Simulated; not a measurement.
# F6FeNb, r2SCAN +U: a self-consistent calculation at fixed positions

Program: an electronic-structure code (development build), plane waves with its own PAW datasets. The cell matches entry 1000243 of the Crystallography Open Database, at 1.025 times its volume per atom.

## Input

Lengths are in Å, energies in eV and positions fractional. Keys for the starting density, mixing and convergence are left out.

```yaml
crystal:
  lattice:
    - [2.73275097, 1.57775642, 4.7299618]
    - [-2.73275097, 1.57775642, 4.7299618]
    - [0.0, -3.15551285, 4.7299618]
  atoms:
    - { symbol: F, position: [0.3454, 0.1687, 0.7457] }
    - { symbol: F, position: [0.7457, 0.3454, 0.1687] }
    - { symbol: F, position: [0.1687, 0.7457, 0.3454] }
    - { symbol: F, position: [0.6546, 0.8313, 0.2543] }
    - { symbol: F, position: [0.2543, 0.6546, 0.8313] }
    - { symbol: F, position: [0.8313, 0.2543, 0.6546] }
    - { symbol: Fe, position: [0.0, 0.0, 0.0] }
    - { symbol: Nb, position: [0.5, 0.5, 0.5] }
kpoints:
  mp_grid: { grid: [4, 4, 4], shift: [0.0, 0.0, 0.0] }
magnetization:
  spin_polarized: true
scf:
  occupations: { method: fermi_dirac }
hamiltonian:
  pseudopotentials: { kind: paw }
  xc: r2scan
  hubbard:
    projectors: all-electron-ortho-atomic
    sites: [{ species: Fe, l: d, u_eff: 2.3 }]
basis:
  ecutwfc: 500
```

## Result

- Free energy: -13913.6083 eV per cell, -1739.2010 eV per atom (its zero depends on the PAW datasets)
- Energy extrapolated to zero smearing: -13913.5898 eV per cell
- Valence electrons: 71
- k-points at the start of the run: 36 (the crystal's symmetry wasn't imposed)
- Spin: collinear
- Total spin moment of the cell: about 3.0 μB

Electrons near each atom are the smooth valence density's integral over a sphere (radii in Å: F 0.96, Fe 1.40, Nb 1.40). The spheres may overlap, only waves up to 11 Å⁻¹ are summed, and the values aren't ionic charges. The spin moments are the program's own, from other spheres that don't overlap.

| Atom | Electrons | Spin moment, μB |
|---|---|---|
| F 1 | 6.77 | 0.01 |
| F 2 | 6.77 | 0.01 |
| F 3 | 6.78 | 0.00 |
| F 4 | 6.77 | 0.01 |
| F 5 | 6.77 | 0.01 |
| F 6 | 6.78 | 0.00 |
| Fe 7 | 15.17 | 3.51 |
| Nb 8 | 11.79 | -0.48 |

Eigenvalues of the Hubbard occupation matrices (spin up; spin down):

- Fe 7 3d: 0.99 0.99 1.00 1.00 1.00; 0.03 0.03 0.06 0.09 0.99

Long-wave Fourier components of the smooth valence density, as its integral over the cell times exp(-iG·r), in electrons:

| h k l | d, Å | Re | Im |
|---|---|---|---|
| 1 1 1 | 4.730 | 1.72 | 0.00 |
| 0 0 1 | 4.490 | 2.89 | 0.00 |
| 1 0 0 | 4.490 | 2.91 | 0.00 |
| 0 1 0 | 4.490 | 2.84 | 0.00 |
| 1 1 0 | 3.938 | 29.5 | 0.00 |
| 1 0 1 | 3.938 | 29.5 | 0.00 |
| 0 1 1 | 3.938 | 29.5 | 0.00 |
| 1 1 2 | 2.839 | 9.83 | 0.00 |
| 2 1 1 | 2.839 | 9.84 | 0.00 |
| 1 2 1 | 2.839 | 9.91 | 0.00 |
| 1 0 -1 | 2.733 | 3.53 | 0.00 |
| 0 1 -1 | 2.733 | 3.61 | 0.00 |
| 1 -1 0 | 2.733 | 3.64 | 0.00 |
| 2 2 1 | 2.434 | 4.88 | 0.00 |

This state isn't known to be the ground state.
